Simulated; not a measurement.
# H2Y, a composed functional: a self-consistent calculation at fixed positions

Program: an electronic-structure code (development build), plane waves with its own PAW datasets. The cell matches entry 1539159 of the Crystallography Open Database, at 0.993 times its volume per atom.

## Input

Lengths are in Å, energies in eV and positions fractional. Keys for the starting density, mixing and convergence are left out.

```yaml
crystal:
  lattice:
    - [0.0, 2.616266, 2.616266]
    - [2.616266, 0.0, 2.616266]
    - [2.616266, 2.616266, 0.0]
  atoms:
    - { symbol: H, position: [0.25, 0.25, 0.25] }
    - { symbol: H, position: [0.75, 0.75, 0.75] }
    - { symbol: "Y", position: [0.0, 0.0, 0.0] }
kpoints:
  mp_grid: { grid: [6, 6, 6], shift: [0.0, 0.0, 0.0] }
magnetization:
  spin_polarized: false
scf:
  occupations: { method: fermi_dirac }
  lower_state_search: "off"
hamiltonian:
  pseudopotentials: { kind: paw }
  xc: { exchange: { b88: 0.12, slater: 0.88 }, correlation: lyp }
basis:
  ecutwfc: 420
```

## Result

- Free energy: -3752.3894 eV per cell, -1250.7965 eV per atom (its zero depends on the PAW datasets)
- Energy extrapolated to zero smearing: -3752.3792 eV per cell
- Valence electrons: 13
- k-points at the start of the run: 16
- Spin: not polarised

Electrons near each atom are the smooth valence density's integral over a sphere (radii in Å: H 0.66, Y 1.40). The spheres may overlap, only waves up to 11 Å⁻¹ are summed, and the values aren't ionic charges.

| Atom | Electrons |
|---|---|
| H 1 | 0.66 |
| H 2 | 0.66 |
| Y 3 | 8.91 |

Long-wave Fourier components of the smooth valence density, as its integral over the cell times exp(-iG·r), in electrons:

| h k l | d, Å | Re | Im |
|---|---|---|---|
| 0 0 1 | 3.021 | 5.24 | 0.00 |
| 0 1 0 | 3.021 | 5.24 | 0.00 |
| 1 0 0 | 3.021 | 5.24 | 0.00 |
| 1 1 1 | 3.021 | 5.24 | 0.00 |
| 0 1 1 | 2.616 | 3.15 | 0.00 |
| 1 0 1 | 2.616 | 3.15 | 0.00 |
| 1 1 0 | 2.616 | 3.15 | 0.00 |
| 0 1 -1 | 1.850 | 3.21 | 0.00 |
| 1 0 -1 | 1.850 | 3.21 | 0.00 |
| 1 1 2 | 1.850 | 3.21 | 0.00 |
| 1 -1 0 | 1.850 | 3.21 | 0.00 |
| 1 2 1 | 1.850 | 3.21 | 0.00 |
| 2 1 1 | 1.850 | 3.21 | 0.00 |
| 0 1 2 | 1.578 | 1.51 | 0.00 |

This state isn't known to be the ground state.
